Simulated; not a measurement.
# Lu4Pt8Si2, PBEsol: a self-consistent calculation at fixed positions

Program: an electronic-structure code (development build), plane waves with its own PAW datasets. The cell is a known structure type with other elements put in, then strained and with its atoms displaced. It was generated, and needn't be a real material.

## Input

Lengths are in Å, energies in eV and positions fractional. Keys for the starting density, mixing and convergence are left out.

```yaml
crystal:
  lattice:
    - [5.999795, -0.070341, -0.022547]
    - [-0.071186, 5.967808, -0.035713]
    - [-2.420091, -0.014164, 7.217506]
  atoms:
    - { symbol: Lu, position: [0.785766, 0.252793, 0.452112] }
    - { symbol: Lu, position: [0.21726, 0.75431, 0.547143] }
    - { symbol: Pt, position: [0.998922, 0.997426, 0.236019] }
    - { symbol: Pt, position: [0.993596, 0.499475, 0.76306] }
    - { symbol: Pt, position: [0.997651, 0.000728, 0.768229] }
    - { symbol: Pt, position: [0.002722, 0.506712, 0.233317] }
    - { symbol: Pt, position: [0.41289, 0.243701, 0.134159] }
    - { symbol: Pt, position: [0.580094, 0.751297, 0.864014] }
    - { symbol: Lu, position: [0.72828, 0.255432, 0.928196] }
    - { symbol: Lu, position: [0.273861, 0.759843, 0.068145] }
    - { symbol: Pt, position: [0.380658, 0.241383, 0.558363] }
    - { symbol: Pt, position: [0.610234, 0.755632, 0.436165] }
    - { symbol: Si, position: [0.22009, 0.250915, 0.296026] }
    - { symbol: Si, position: [0.780214, 0.74547, 0.70286] }
kpoints:
  mp_grid: { grid: [3, 3, 3], shift: [0.5, 0.5, 0.0] }
magnetization:
  spin_polarized: false
scf:
  occupations: { method: fermi_dirac }
  lower_state_search: "off"
hamiltonian:
  pseudopotentials: { kind: paw }
  xc: pbesol
basis:
  ecutwfc: 420
```

## Result

- Free energy: -158758.3208 eV per cell, -11339.8801 eV per atom (its zero depends on the PAW datasets)
- Energy extrapolated to zero smearing: -158758.2480 eV per cell
- Valence electrons: 252
- k-points at the start of the run: 14
- Spin: not polarised

Electrons near each atom are the smooth valence density's integral over a sphere (radii in Å: Lu 1.40, Pt 1.40, Si 1.40). The spheres may overlap, only waves up to 11 Å⁻¹ are summed, and the values aren't ionic charges.

| Atom | Electrons |
|---|---|
| Lu 1 | 23.07 |
| Lu 2 | 23.10 |
| Pt 3 | 17.43 |
| Pt 4 | 17.48 |
| Pt 5 | 17.44 |
| Pt 6 | 17.41 |
| Pt 7 | 17.36 |
| Pt 8 | 17.35 |
| Lu 9 | 22.99 |
| Lu 10 | 23.01 |
| Pt 11 | 17.34 |
| Pt 12 | 17.31 |
| Si 13 | 7.92 |
| Si 14 | 7.88 |

Long-wave Fourier components of the smooth valence density, as its integral over the cell times exp(-iG·r), in electrons:

| h k l | d, Å | Re | Im |
|---|---|---|---|
| 0 0 1 | 7.208 | -6.68 | -0.04 |
| 0 1 0 | 5.966 | 2.90 | 0.79 |
| 1 0 0 | 5.680 | 15.9 | -0.62 |
| 1 0 -1 | 5.381 | 11.0 | 0.14 |
| 0 1 -1 | 4.623 | 9.07 | 1.23 |
| 0 1 1 | 4.569 | -9.30 | -0.69 |
| 1 -1 0 | 4.169 | -44.4 | -2.51 |
| 1 1 0 | 4.061 | 41.1 | -4.04 |
| 1 -1 -1 | 4.028 | -1.90 | -0.76 |
| 1 1 -1 | 3.965 | 1.79 | -1.51 |
| 1 0 1 | 3.894 | -17.9 | 0.35 |
| 1 0 -2 | 3.614 | 14.4 | -1.61 |
| 0 0 2 | 3.604 | 18.0 | 1.37 |
| 1 -1 1 | 3.298 | -9.51 | -1.51 |

This state isn't known to be the ground state.
